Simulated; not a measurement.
# Te2Fe6O12, PBE +U: a self-consistent calculation at fixed positions

Program: an electronic-structure code (development build), plane waves with its own PAW datasets. The cell is a known structure type with other elements put in, at an estimated volume. It was generated, and needn't be a real material.

## Input

Lengths are in Å, energies in eV and positions fractional. Keys for the starting density, mixing and convergence are left out.

```yaml
crystal:
  lattice:
    - [5.16918096, 0.0, 0.0]
    - [-5.16918196, 8.95329014, 0.0]
    - [-2.58459098, 1.49221469, 4.64446354]
  atoms:
    - { symbol: Te, position: [0.148, 0.426, 0.444] }
    - { symbol: Te, position: [0.148, 0.926, 0.444] }
    - { symbol: Fe, position: [0.648, 0.176, 0.944] }
    - { symbol: Fe, position: [0.648, 0.676, 0.944] }
    - { symbol: Fe, position: [0.352, 0.324, 0.056] }
    - { symbol: Fe, position: [0.352, 0.824, 0.056] }
    - { symbol: O, position: [0.444, 0.125, 0.25] }
    - { symbol: O, position: [0.444, 0.625, 0.25] }
    - { symbol: O, position: [0.75, 0.472, 0.25] }
    - { symbol: O, position: [0.75, 0.972, 0.25] }
    - { symbol: O, position: [0.056, 0.278, 0.25] }
    - { symbol: O, position: [0.056, 0.778, 0.25] }
    - { symbol: Fe, position: [0.852, 0.074, 0.556] }
    - { symbol: Fe, position: [0.852, 0.574, 0.556] }
    - { symbol: O, position: [0.556, 0.375, 0.75] }
    - { symbol: O, position: [0.556, 0.875, 0.75] }
    - { symbol: O, position: [0.25, 0.028, 0.75] }
    - { symbol: O, position: [0.25, 0.528, 0.75] }
    - { symbol: O, position: [0.944, 0.222, 0.75] }
    - { symbol: O, position: [0.944, 0.722, 0.75] }
kpoints:
  mp_grid: { grid: [4, 2, 4], shift: [0.0, 0.5, 0.0] }
magnetization:
  spin_polarized: true
scf:
  occupations: { method: fermi_dirac }
hamiltonian:
  pseudopotentials: { kind: paw }
  xc: pbe
  hubbard:
    projectors: all-electron-ortho-atomic
    sites: [{ species: Fe, l: d, u: 2.3, j: 0.9 }]
basis:
  ecutwfc: 420
```

## Result

- Free energy: -47638.2586 eV per cell, -2381.9129 eV per atom (its zero depends on the PAW datasets)
- Energy extrapolated to zero smearing: -47638.1330 eV per cell
- Valence electrons: 200
- k-points at the start of the run: 16 (the crystal's symmetry wasn't imposed)
- Spin: collinear
- Total spin moment of the cell: about 7.9 μB

Electrons near each atom are the smooth valence density's integral over a sphere (radii in Å: Te 1.40, Fe 1.40, O 0.95). The spheres may overlap, only waves up to 11 Å⁻¹ are summed, and the values aren't ionic charges. The spin moments are the program's own, from other spheres that don't overlap.

| Atom | Electrons | Spin moment, μB |
|---|---|---|
| Te 1 | 14.55 | 0.00 |
| Te 2 | 14.55 | 0.00 |
| Fe 3 | 15.68 | 3.43 |
| Fe 4 | 15.68 | 3.43 |
| Fe 5 | 15.76 | 3.40 |
| Fe 6 | 15.76 | 3.40 |
| O 7 | 5.75 | 0.03 |
| O 8 | 5.75 | 0.03 |
| O 9 | 5.75 | 0.04 |
| O 10 | 5.75 | 0.04 |
| O 11 | 5.75 | 0.05 |
| O 12 | 5.75 | 0.05 |
| Fe 13 | 15.75 | -3.48 |
| Fe 14 | 15.75 | -3.48 |
| O 15 | 5.72 | 0.03 |
| O 16 | 5.72 | 0.03 |
| O 17 | 5.72 | 0.03 |
| O 18 | 5.72 | 0.03 |
| O 19 | 5.73 | 0.03 |
| O 20 | 5.73 | 0.03 |

Long-wave Fourier components of the smooth valence density, as its integral over the cell times exp(-iG·r), in electrons:

| h k l | d, Å | Re | Im |
|---|---|---|---|
| 0 0 1 | 4.644 | 2.49 | 1.01 |
| 0 2 0 | 4.262 | -1.81 | -2.35 |
| 1 -2 -1 | 4.262 | -1.81 | -2.32 |
| 1 0 0 | 4.262 | -1.85 | 2.33 |
| 0 2 1 | 3.766 | -33.8 | 3.30 |
| 1 -2 0 | 3.766 | -33.8 | 3.27 |
| 1 0 -1 | 3.766 | -33.8 | -3.32 |
| 0 2 -1 | 2.749 | -62.8 | 2.37 |
| 1 -2 -2 | 2.749 | -62.8 | 2.43 |
| 1 0 1 | 2.749 | -62.8 | -2.40 |
| 1 -4 -1 | 2.585 | 54.6 | 0.08 |
| 1 2 0 | 2.585 | 54.8 | 0.09 |
| 2 -2 -1 | 2.585 | 54.7 | -0.08 |
| 0 2 2 | 2.366 | 0.26 | -4.66 |

This state isn't known to be the ground state.
